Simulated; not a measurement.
# Ir2Mo2, r2SCAN: a self-consistent calculation at fixed positions

Program: an electronic-structure code (development build), plane waves with its own PAW datasets. The cell is a known structure type with other elements put in, then strained and with its atoms displaced. It was generated, and needn't be a real material.

## Input

Lengths are in Å, energies in eV and positions fractional. Keys for the starting density, mixing and convergence are left out.

```yaml
crystal:
  lattice:
    - [4.499418, -0.018516, -0.01786]
    - [-0.011479, 2.792594, 0.0085]
    - [-0.0193, 0.014817, 4.856006]
  atoms:
    - { symbol: Ir, position: [0.235042, 0.447044, 0.678848] }
    - { symbol: Ir, position: [0.777778, 0.446313, 0.356455] }
    - { symbol: Mo, position: [0.25585, 0.077493, 0.204151] }
    - { symbol: Mo, position: [0.798615, 0.951876, 0.836725] }
kpoints:
  mp_grid: { grid: [4, 6, 4], shift: [0.5, 0.0, 0.0] }
magnetization:
  spin_polarized: false
scf:
  occupations: { method: gaussian, width: 0.1522 }
  lower_state_search: "off"
hamiltonian:
  pseudopotentials: { kind: paw }
  xc: r2scan
basis:
  ecutwfc: 500
```

## Result

- Free energy: -33832.9750 eV per cell, -8458.2437 eV per atom (its zero depends on the PAW datasets)
- Energy extrapolated to zero smearing: -33832.9514 eV per cell
- Valence electrons: 62
- k-points at the start of the run: 48
- Spin: not polarised

Electrons near each atom are the smooth valence density's integral over a sphere (radii in Å: Ir 1.40, Mo 1.40). The spheres may overlap, only waves up to 11 Å⁻¹ are summed, and the values aren't ionic charges.

| Atom | Electrons |
|---|---|
| Ir 1 | 16.35 |
| Ir 2 | 16.29 |
| Mo 3 | 12.87 |
| Mo 4 | 12.86 |

Long-wave Fourier components of the smooth valence density, as the integral over the cell of the density times exp(-iG·r), in electrons:

| h k l | d, Å | Re | Im |
|---|---|---|---|
| 0 0 1 | 4.856 | -5.63 | 0.47 |
| 1 0 0 | 4.499 | 6.36 | -0.62 |
| 1 0 -1 | 3.313 | -3.53 | -2.12 |
| 1 0 1 | 3.287 | 2.78 | 1.74 |
| 0 1 0 | 2.792 | -4.43 | -7.35 |
| 0 0 2 | 2.428 | -14.4 | 3.54 |
| 0 1 1 | 2.427 | 8.15 | 1.77 |
| 0 1 -1 | 2.414 | 15.9 | 3.82 |
| 1 -1 0 | 2.381 | 3.91 | 0.30 |
| 1 1 0 | 2.364 | -4.70 | 0.17 |
| 2 0 0 | 2.250 | -22.8 | 4.45 |
| 1 -1 -1 | 2.146 | 21.0 | -2.58 |
| 1 0 -2 | 2.144 | 16.6 | 2.44 |
| 1 -1 1 | 2.130 | -14.0 | 5.67 |

This state isn't known to be the ground state.
